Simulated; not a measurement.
# CsSi2Al2, HSE06 with spin-orbit coupling: a self-consistent calculation at fixed positions

Program: an electronic-structure code (development build), plane waves with its own PAW datasets. The cell is a known structure type with other elements put in, at an estimated volume. It was generated, and needn't be a real material.

## Input

Lengths are in Å, energies in eV and positions fractional. Keys for the starting density, mixing and convergence are left out.

```yaml
crystal:
  lattice:
    - [2.219218, 3.843795, 0.0]
    - [-2.219218, 3.843795, 0.0]
    - [0.0, 0.0, 7.705955]
  atoms:
    - { symbol: Cs, position: [0.0, 0.0, 0.0] }
    - { symbol: Si, position: [0.33333, 0.33334, 0.2617] }
    - { symbol: Si, position: [0.66667, 0.66666, 0.7383] }
    - { symbol: Al, position: [0.33333, 0.33334, 0.6298] }
    - { symbol: Al, position: [0.66667, 0.66666, 0.3702] }
kpoints:
  mp_grid: { grid: [3, 3, 1], shift: [0, 0, 0] }
magnetization:
  noncollinear: true
  spin_orbit: true
scf:
  occupations: { method: gaussian, width: 0.0417 }
hamiltonian:
  pseudopotentials: { kind: paw_fr }
  xc: hse06
basis:
  ecutwfc: 420
```

## Result

The hybrid ran on the mesh above. Its free energy and density were then corrected to a 5×5×3 mesh, by adding the change that a PBE run showed between the two meshes.

- Free energy: -8020.3620 eV per cell, -1604.0724 eV per atom (its zero depends on the PAW datasets)
- Valence electrons: 23
- k-points at the start of the run: 3
- Spin: spinor wavefunctions, with every site's spin moment under 0.01 μB

Electrons near each atom are the smooth valence density's integral over a sphere (radii in Å: Cs 1.40, Si 1.40, Al 1.40). The spheres may overlap, only waves up to 11 Å⁻¹ are summed, and the values aren't ionic charges.

| Atom | Electrons |
|---|---|
| Cs 1 | 6.77 |
| Si 2 | 3.12 |
| Si 3 | 3.12 |
| Al 4 | 1.83 |
| Al 5 | 1.83 |

Long-wave Fourier components of the smooth valence density, as its integral over the cell times exp(-iG·r), in electrons:

| h k l | d, Å | Re | Im |
|---|---|---|---|
| 0 0 1 | 7.706 | 3.76 | 0.00 |
| 0 0 2 | 3.853 | 0.60 | 0.00 |
| 0 1 0 | 3.844 | 1.56 | 0.00 |
| 1 0 0 | 3.844 | 1.56 | 0.00 |
| 1 1 0 | 3.844 | 1.56 | 0.00 |
| 0 1 1 | 3.440 | 2.80 | 0.00 |
| 0 1 -1 | 3.440 | 6.11 | 0.00 |
| 1 0 1 | 3.440 | 2.80 | 0.00 |
| 1 0 -1 | 3.440 | 6.11 | 0.00 |
| 1 1 1 | 3.440 | 6.11 | 0.00 |
| 1 1 -1 | 3.440 | 2.80 | 0.00 |
| 0 1 2 | 2.721 | 2.93 | 0.00 |
| 0 1 -2 | 2.721 | 3.40 | 0.00 |
| 1 0 2 | 2.721 | 2.93 | 0.00 |

This state isn't known to be the ground state.
